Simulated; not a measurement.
# La2Co4, r2SCAN: a self-consistent calculation at fixed positions

Program: an electronic-structure code (development build), plane waves with its own PAW datasets. The cell is a known structure type with other elements put in, at an estimated volume. It was generated, and needn't be a real material.

## Input

Lengths are in Å, energies in eV and positions fractional. Keys for the starting density, mixing and convergence are left out.

```yaml
crystal:
  lattice:
    - [0.0, 3.699422, 3.699422]
    - [3.699422, 0.0, 3.699422]
    - [3.699422, 3.699422, 0.0]
  atoms:
    - { symbol: La, position: [0.0, 0.0, 0.0] }
    - { symbol: La, position: [0.25, 0.25, 0.25] }
    - { symbol: Co, position: [0.625, 0.625, 0.625] }
    - { symbol: Co, position: [0.125, 0.625, 0.625] }
    - { symbol: Co, position: [0.625, 0.625, 0.125] }
    - { symbol: Co, position: [0.625, 0.125, 0.625] }
kpoints:
  mp_grid: { grid: [4, 4, 4], shift: [0.0, 0.0, 0.0] }
magnetization:
  spin_polarized: false
scf:
  occupations: { method: fermi_dirac, width: 0.0207 }
  lower_state_search: "off"
hamiltonian:
  pseudopotentials: { kind: paw }
  xc: r2scan
basis:
  ecutwfc: 500
```

## Result

- Free energy: -33054.1126 eV per cell, -5509.0188 eV per atom (its zero depends on the PAW datasets)
- Energy extrapolated to zero smearing: -33054.1076 eV per cell
- Valence electrons: 90
- k-points at the start of the run: 8
- Spin: not polarised

Electrons near each atom are the smooth valence density's integral over a sphere (radii in Å: La 1.40, Co 1.39). The spheres may overlap, only waves up to 11 Å⁻¹ are summed, and the values aren't ionic charges.

| Atom | Electrons |
|---|---|
| La 1 | 8.46 |
| La 2 | 8.46 |
| Co 3 | 16.64 |
| Co 4 | 16.64 |
| Co 5 | 16.64 |
| Co 6 | 16.64 |

Long-wave Fourier components of the smooth valence density, as its integral over the cell times exp(-iG·r), in electrons:

| h k l | d, Å | Re | Im |
|---|---|---|---|
| 0 0 1 | 4.272 | -14.2 | 14.2 |
| 0 1 0 | 4.272 | -14.2 | 14.2 |
| 1 0 0 | 4.272 | -14.2 | 14.2 |
| 1 1 1 | 4.272 | -14.2 | -14.2 |
| 0 1 -1 | 2.616 | 6.01 | 0.00 |
| 1 0 -1 | 2.616 | 6.01 | 0.00 |
| 1 1 2 | 2.616 | 6.01 | 0.00 |
| 1 2 1 | 2.616 | 6.01 | 0.00 |
| 1 -1 0 | 2.616 | 6.01 | 0.00 |
| 2 1 1 | 2.616 | 6.01 | 0.00 |
| 0 1 2 | 2.231 | 16.8 | 16.8 |
| 0 2 1 | 2.231 | 16.8 | 16.8 |
| 1 0 2 | 2.231 | 16.8 | 16.8 |
| 1 1 -1 | 2.231 | 16.8 | -16.8 |

This state isn't known to be the ground state.
